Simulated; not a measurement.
# Sm2Tl2Ti2Ge2Y2, r2SCAN: a self-consistent calculation at fixed positions

Program: an electronic-structure code (development build), plane waves with its own PAW datasets. The cell is a stack of two films. It was generated, and needn't be a real material.

## Input

Lengths are in Å, energies in eV and positions fractional. Keys for the starting density, mixing and convergence are left out.

```yaml
crystal:
  lattice:
    - [7.305951, 0.02506, -0.001518]
    - [0.014106, 4.145356, -0.003867]
    - [-0.001762, -0.007973, 8.530869]
  atoms:
    - { symbol: Sm, position: [0.922423, 0.689115, 0.108207] }
    - { symbol: Tl, position: [0.631741, 0.165161, 0.28496] }
    - { symbol: Tl, position: [0.146696, 0.230667, 0.298953] }
    - { symbol: Sm, position: [0.428803, 0.697711, 0.090764] }
    - { symbol: Ti, position: [0.832042, 0.47201, 0.605359] }
    - { symbol: Ti, position: [0.818439, 0.038267, 0.804508] }
    - { symbol: Ge, position: [0.093504, 0.018983, 0.613651] }
    - { symbol: Ge, position: [0.610847, 0.536238, 0.811939] }
    - { symbol: "Y", position: [0.501919, 0.964357, 0.63445] }
    - { symbol: "Y", position: [0.185987, 0.546672, 0.805341] }
kpoints:
  mp_grid: { grid: [3, 4, 2], shift: [0.5, 0.0, 0.5] }
magnetization:
  spin_polarized: false
scf:
  occupations: { method: fermi_dirac }
  lower_state_search: standard
hamiltonian:
  pseudopotentials: { kind: paw }
  xc: r2scan
basis:
  ecutwfc: 500
```

## Result

- Free energy: -60757.3361 eV per cell, -6075.7336 eV per atom (its zero depends on the PAW datasets)
- Energy extrapolated to zero smearing: -60757.0985 eV per cell
- Valence electrons: 132
- k-points at the start of the run: 12
- Spin: not polarised

Electrons near each atom are the smooth valence density's integral over a sphere (radii in Å: Sm 1.40, Tl 1.40, Ti 1.40, Ge 1.40, Y 1.40). The spheres may overlap, only waves up to 11 Å⁻¹ are summed, and the values aren't ionic charges.

| Atom | Electrons |
|---|---|
| Sm 1 | 13.74 |
| Tl 2 | 11.42 |
| Tl 3 | 11.36 |
| Sm 4 | 13.79 |
| Ti 5 | 10.93 |
| Ti 6 | 11.14 |
| Ge 7 | 13.20 |
| Ge 8 | 13.55 |
| Y 9 | 9.08 |
| Y 10 | 9.05 |

Long-wave Fourier components of the smooth valence density, as its integral over the cell times exp(-iG·r), in electrons:

| h k l | d, Å | Re | Im |
|---|---|---|---|
| 0 0 1 | 8.531 | 4.15 | 15.0 |
| 1 0 0 | 7.306 | 3.91 | 11.7 |
| 1 0 -1 | 5.550 | 0.92 | 0.63 |
| 1 0 1 | 5.548 | -17.8 | 4.31 |
| 0 0 2 | 4.265 | -27.1 | -21.1 |
| 0 1 0 | 4.145 | -1.72 | 5.05 |
| 0 1 -1 | 3.731 | -11.1 | 24.2 |
| 0 1 1 | 3.726 | -21.6 | 19.9 |
| 1 0 -2 | 3.684 | 6.02 | 2.04 |
| 1 0 2 | 3.683 | 0.60 | -15.1 |
| 2 0 0 | 3.653 | 7.44 | -12.0 |
| 1 1 0 | 3.616 | 6.06 | -10.5 |
| 1 -1 0 | 3.595 | 4.06 | 0.92 |
| 2 0 -1 | 3.358 | -0.34 | 21.5 |

This state isn't known to be the ground state.
